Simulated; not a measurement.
# P4Cu2Y2, PBE with spin-orbit coupling: a self-consistent calculation at fixed positions

Program: an electronic-structure code (development build), plane waves with its own PAW datasets. The cell is strained, with displaced atoms. It was generated, and needn't be a real material.

## Input

Lengths are in Å, energies in eV and positions fractional. Keys for the starting density, mixing and convergence are left out.

```yaml
crystal:
  lattice:
    - [2.601893, 2.732771, -0.039953]
    - [2.565567, -2.696833, -0.014244]
    - [0.099315, 0.046608, -9.553812]
  atoms:
    - { symbol: P, position: [0.180485, 0.274169, 0.993013] }
    - { symbol: P, position: [0.751436, 0.734206, 0.003636] }
    - { symbol: Cu, position: [0.250559, 0.23319, 0.495005], spin: 1, spin_axis: [0.01039, 0.00488, -0.99993] }
    - { symbol: Cu, position: [0.787503, 0.796738, 0.492507], spin: 1, spin_axis: [0.01039, 0.00488, -0.99993] }
    - { symbol: "Y", position: [0.256974, 0.734149, 0.76662] }
    - { symbol: "Y", position: [0.753423, 0.253256, 0.241628] }
    - { symbol: P, position: [0.249723, 0.687376, 0.340997] }
    - { symbol: P, position: [0.657005, 0.198221, 0.656077] }
kpoints:
  mp_grid: { grid: [5, 5, 2], shift: [0.0, 0.0, 0.0] }
magnetization:
  noncollinear: true
  spin_orbit: true
scf:
  occupations: { method: fermi_dirac }
hamiltonian:
  pseudopotentials: { kind: paw_fr }
  xc: pbe
basis:
  ecutwfc: 420
```

## Result

- Free energy: -23978.4460 eV per cell, -2997.3058 eV per atom (its zero depends on the PAW datasets)
- Energy extrapolated to zero smearing: -23978.4161 eV per cell
- Valence electrons: 80
- k-points at the start of the run: 50
- Spin: spinor wavefunctions, with every site's spin moment under 0.01 μB

Electrons near each atom are the smooth valence density's integral over a sphere (radii in Å: P 1.39, Cu 1.40, Y 1.40). The spheres may overlap, only waves up to 11 Å⁻¹ are summed, and the values aren't ionic charges.

| Atom | Electrons |
|---|---|
| P 1 | 4.52 |
| P 2 | 4.50 |
| Cu 3 | 19.05 |
| Cu 4 | 18.95 |
| Y 5 | 9.09 |
| Y 6 | 9.04 |
| P 7 | 4.93 |
| P 8 | 4.94 |

Long-wave Fourier components of the smooth valence density, as its integral over the cell times exp(-iG·r), in electrons:

| h k l | d, Å | Re | Im |
|---|---|---|---|
| 0 0 1 | 9.552 | -31.2 | -1.43 |
| 0 0 2 | 4.776 | 22.1 | 3.54 |
| 1 0 0 | 3.768 | 3.14 | -0.65 |
| 0 1 0 | 3.718 | 4.64 | -0.68 |
| 1 0 1 | 3.531 | 7.22 | -1.21 |
| 1 0 -1 | 3.479 | -10.7 | 2.21 |
| 0 1 1 | 3.474 | -14.8 | 1.71 |
| 0 1 -1 | 3.454 | 1.34 | 0.30 |
| 0 0 3 | 3.184 | -24.4 | -3.08 |
| 1 0 2 | 2.990 | 9.06 | 1.09 |
| 0 1 2 | 2.946 | 1.21 | -1.29 |
| 1 0 -2 | 2.928 | 0.28 | -1.42 |
| 0 1 -2 | 2.922 | 10.6 | 0.28 |
| 1 -1 0 | 2.715 | 18.3 | 0.82 |

This state isn't known to be the ground state.
